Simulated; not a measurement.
# Y2P2Cl2, a composed functional: a self-consistent calculation at fixed positions

Program: an electronic-structure code (development build), plane waves with its own PAW datasets. The cell is a known structure type with other elements put in, at an estimated volume. It was generated, and needn't be a real material.

## Input

Lengths are in Å, energies in eV and positions fractional. Keys for the starting density, mixing and convergence are left out.

```yaml
crystal:
  lattice:
    - [4.095265, 0.0, 0.0]
    - [0.0, 4.095265, 0.0]
    - [0.0, 0.0, 6.921974]
  atoms:
    - { symbol: "Y", position: [0.0, 0.5, 0.18] }
    - { symbol: "Y", position: [0.5, 0.0, 0.82] }
    - { symbol: P, position: [0.0, 0.0, 0.0] }
    - { symbol: P, position: [0.5, 0.5, 0.0] }
    - { symbol: Cl, position: [0.0, 0.5, 0.64] }
    - { symbol: Cl, position: [0.5, 0.0, 0.36] }
kpoints:
  mp_grid: { grid: [3, 3, 2], shift: [0, 0, 0] }
magnetization:
  spin_polarized: false
scf:
  occupations: { method: fermi_dirac }
hamiltonian:
  pseudopotentials: { kind: paw }
  xc:
    exchange: hjs_pbesol
    correlation: pbesol
    exx: { coeff: 0.316, omega: 0.246 }
basis:
  ecutwfc: 420
```

## Result

The hybrid ran on the mesh above. Its free energy and density were then corrected to a 5×5×3 mesh, by adding the change that a PBEsol run showed between the two meshes.

- Free energy: -11268.3885 eV per cell, -1878.0647 eV per atom (its zero depends on the PAW datasets)
- Valence electrons: 46
- k-points at the start of the run: 6
- Spin: not polarised

Electrons near each atom are the smooth valence density's integral over a sphere (radii in Å: Y 1.40, P 1.39, Cl 1.28). The spheres may overlap, only waves up to 11 Å⁻¹ are summed, and the values aren't ionic charges.

| Atom | Electrons |
|---|---|
| Y 1 | 9.38 |
| Y 2 | 9.38 |
| P 3 | 5.15 |
| P 4 | 5.15 |
| Cl 5 | 6.24 |
| Cl 6 | 6.24 |

Long-wave Fourier components of the smooth valence density, as its integral over the cell times exp(-iG·r), in electrons:

| h k l | d, Å | Re | Im |
|---|---|---|---|
| 0 0 1 | 6.922 | 8.37 | 0.00 |
| 0 1 1 | 3.525 | 0.00 | 4.53 |
| 0 1 -1 | 3.525 | 0.00 | -4.53 |
| 1 0 1 | 3.525 | 0.00 | -4.53 |
| 1 0 -1 | 3.525 | 0.00 | 4.53 |
| 0 0 2 | 3.461 | -4.42 | 0.00 |
| 1 1 0 | 2.896 | -13.3 | 0.00 |
| 1 -1 0 | 2.896 | -13.3 | 0.00 |
| 1 1 1 | 2.671 | 2.65 | 0.00 |
| 1 1 -1 | 2.671 | 2.65 | 0.00 |
| 1 -1 1 | 2.671 | 2.65 | 0.00 |
| 1 -1 -1 | 2.671 | 2.65 | 0.00 |
| 0 1 2 | 2.643 | 0.00 | 12.7 |
| 0 1 -2 | 2.643 | 0.00 | -12.7 |

This state isn't known to be the ground state.
